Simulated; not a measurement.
# Ti2Na2S4, r2SCAN +U: a self-consistent calculation at fixed positions

Program: an electronic-structure code (development build), plane waves with its own PAW datasets. The cell is strained, with displaced atoms. It was generated, and needn't be a real material.

## Input

Lengths are in Å, energies in eV and positions fractional. Keys for the starting density, mixing and convergence are left out.

```yaml
crystal:
  lattice:
    - [5.107406, 2.945684, -0.023455]
    - [-1.71298, 2.963891, 0.022866]
    - [-1.753524, 1.016764, 6.778034]
  atoms:
    - { symbol: Ti, position: [0.989635, 0.966383, 0.022183], spin: 1.0 }
    - { symbol: Ti, position: [0.495875, 0.531474, 0.979282], spin: 1.0 }
    - { symbol: Na, position: [0.256791, 0.262834, 0.480938], spin: 0.0 }
    - { symbol: Na, position: [0.73679, 0.734417, 0.481729], spin: 0.0 }
    - { symbol: S, position: [0.135463, 0.591128, 0.806718], spin: 0.0 }
    - { symbol: S, position: [0.623336, 0.09257, 0.832777], spin: 0.0 }
    - { symbol: S, position: [0.343297, 0.912476, 0.232352], spin: 0.0 }
    - { symbol: S, position: [0.853298, 0.444681, 0.159557], spin: 0.0 }
kpoints:
  mp_grid: { grid: [3, 5, 3], shift: [0.0, 0.5, 0.5] }
magnetization:
  spin_polarized: true
scf:
  occupations: { method: cold, width: 0.2981 }
  lower_state_search: full
hamiltonian:
  pseudopotentials: { kind: paw }
  xc: r2scan
  hubbard:
    projectors: all-electron-ortho-atomic
    sites: [{ species: Ti, l: d, u: 6.19, j: 0.65 }]
basis:
  ecutwfc: 500
```

## Result

- Free energy: -11610.3509 eV per cell, -1451.2939 eV per atom (its zero depends on the PAW datasets)
- Energy extrapolated to zero smearing: -11610.3509 eV per cell
- Valence electrons: 66
- k-points at the start of the run: 23
- Spin: collinear
- Total spin moment of the cell: about 0.0 μB

Electrons near each atom are the smooth valence density's integral over a sphere (radii in Å: Ti 1.40, Na 1.40, S 1.32). The spheres may overlap, only waves up to 11 Å⁻¹ are summed, and the values aren't ionic charges. The spin moments are the program's own, from other spheres that don't overlap.

| Atom | Electrons | Spin moment, μB |
|---|---|---|
| Ti 1 | 11.58 | -0.67 |
| Ti 2 | 11.51 | 0.70 |
| Na 3 | 8.43 | 0.00 |
| Na 4 | 8.27 | 0.00 |
| S 5 | 5.62 | 0.01 |
| S 6 | 5.86 | -0.01 |
| S 7 | 5.59 | -0.01 |
| S 8 | 5.96 | 0.01 |

Long-wave Fourier components of the smooth valence density, as the integral over the cell of the density times exp(-iG·r), in electrons:

| h k l | d, Å | Re | Im |
|---|---|---|---|
| 0 0 1 | 6.762 | 12.4 | -2.21 |
| 1 0 0 | 5.828 | -1.05 | -0.20 |
| 1 0 -1 | 4.788 | 1.80 | 4.52 |
| 1 0 1 | 4.117 | 1.31 | 0.09 |
| 0 0 2 | 3.381 | 19.9 | 4.42 |
| 0 1 1 | 3.329 | 0.91 | 0.23 |
| 0 1 0 | 3.308 | -1.57 | 3.82 |
| 1 0 -2 | 3.138 | -1.96 | 8.41 |
| 1 -1 -1 | 2.937 | 0.95 | 2.00 |
| 1 1 0 | 2.925 | -0.98 | 0.39 |
| 2 0 0 | 2.914 | -0.97 | 0.51 |
| 1 1 1 | 2.847 | 16.9 | 3.02 |
| 2 0 -1 | 2.837 | 17.2 | -1.52 |
| 1 -1 0 | 2.831 | 17.6 | -0.56 |

This state isn't known to be the ground state.
